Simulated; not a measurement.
# V2Cl2O2, PBE0: a self-consistent calculation at fixed positions

Program: an electronic-structure code (development build), plane waves with its own PAW datasets. The cell is strained, with displaced atoms. It was generated, and needn't be a real material.

## Input

Lengths are in Å, energies in eV and positions fractional. Keys for the starting density, mixing and convergence are left out.

```yaml
crystal:
  lattice:
    - [3.950452, 0.033946, 0.000294]
    - [0.029635, 3.375496, 0.003337]
    - [0.000615, 0.008, 8.172096]
  atoms:
    - { symbol: V, position: [0.004905, 0.505485, 0.104557], spin: 2.0 }
    - { symbol: V, position: [0.521949, 0.991903, 0.870575], spin: -2.0 }
    - { symbol: Cl, position: [0.945257, 0.012838, 0.323515] }
    - { symbol: Cl, position: [0.549572, 0.526447, 0.693883] }
    - { symbol: O, position: [0.02425, 0.987177, 0.947348] }
    - { symbol: O, position: [0.434043, 0.451545, 0.042794] }
kpoints:
  mp_grid: { grid: [3, 3, 1], shift: [0, 0, 0] }
magnetization:
  spin_polarized: true
scf:
  occupations: { method: cold, width: 0.0236 }
hamiltonian:
  pseudopotentials: { kind: paw }
  xc: pbe0
basis:
  ecutwfc: 420
```

## Result

The hybrid ran on the mesh above. Its free energy and density were then corrected to a 5×5×3 mesh, by adding the change that a PBE run showed between the two meshes.

- Free energy: -9124.9428 eV per cell, -1520.8238 eV per atom (its zero depends on the PAW datasets)
- Valence electrons: 52
- k-points at the start of the run: 5
- Spin: collinear
- Total spin moment of the cell: about 0.0 μB

Electrons near each atom are the smooth valence density's integral over a sphere (radii in Å: V 1.40, Cl 1.28, O 0.95). The spheres may overlap, only waves up to 11 Å⁻¹ are summed, and the values aren't ionic charges. The spin moments are the program's own, from other spheres that don't overlap.

| Atom | Electrons | Spin moment, μB |
|---|---|---|
| V 1 | 12.48 | 1.40 |
| V 2 | 12.36 | -1.58 |
| Cl 3 | 6.25 | -0.01 |
| Cl 4 | 6.40 | 0.00 |
| O 5 | 5.74 | 0.02 |
| O 6 | 5.78 | -0.01 |

Long-wave Fourier components of the smooth valence density, as its integral over the cell times exp(-iG·r), in electrons:

| h k l | d, Å | Re | Im |
|---|---|---|---|
| 0 0 1 | 8.172 | 23.7 | 1.92 |
| 0 0 2 | 4.086 | 3.92 | 1.68 |
| 1 0 0 | 3.950 | 0.43 | 1.16 |
| 1 0 1 | 3.557 | -0.46 | -19.9 |
| 1 0 -1 | 3.556 | 2.20 | 13.7 |
| 0 1 0 | 3.375 | 0.28 | 0.05 |
| 0 1 1 | 3.122 | -2.67 | 6.49 |
| 0 1 -1 | 3.117 | 0.33 | -7.57 |
| 1 0 2 | 2.840 | 0.91 | -10.1 |
| 1 0 -2 | 2.840 | 5.05 | 2.86 |
| 0 0 3 | 2.724 | 1.89 | -2.61 |
| 0 1 2 | 2.605 | -2.50 | 21.9 |
| 0 1 -2 | 2.600 | -1.53 | -23.8 |
| 1 1 0 | 2.588 | -2.47 | 2.99 |

This state isn't known to be the ground state. A hybrid can settle in a wrong state on a partly filled d or f shell, so these values are doubtful.
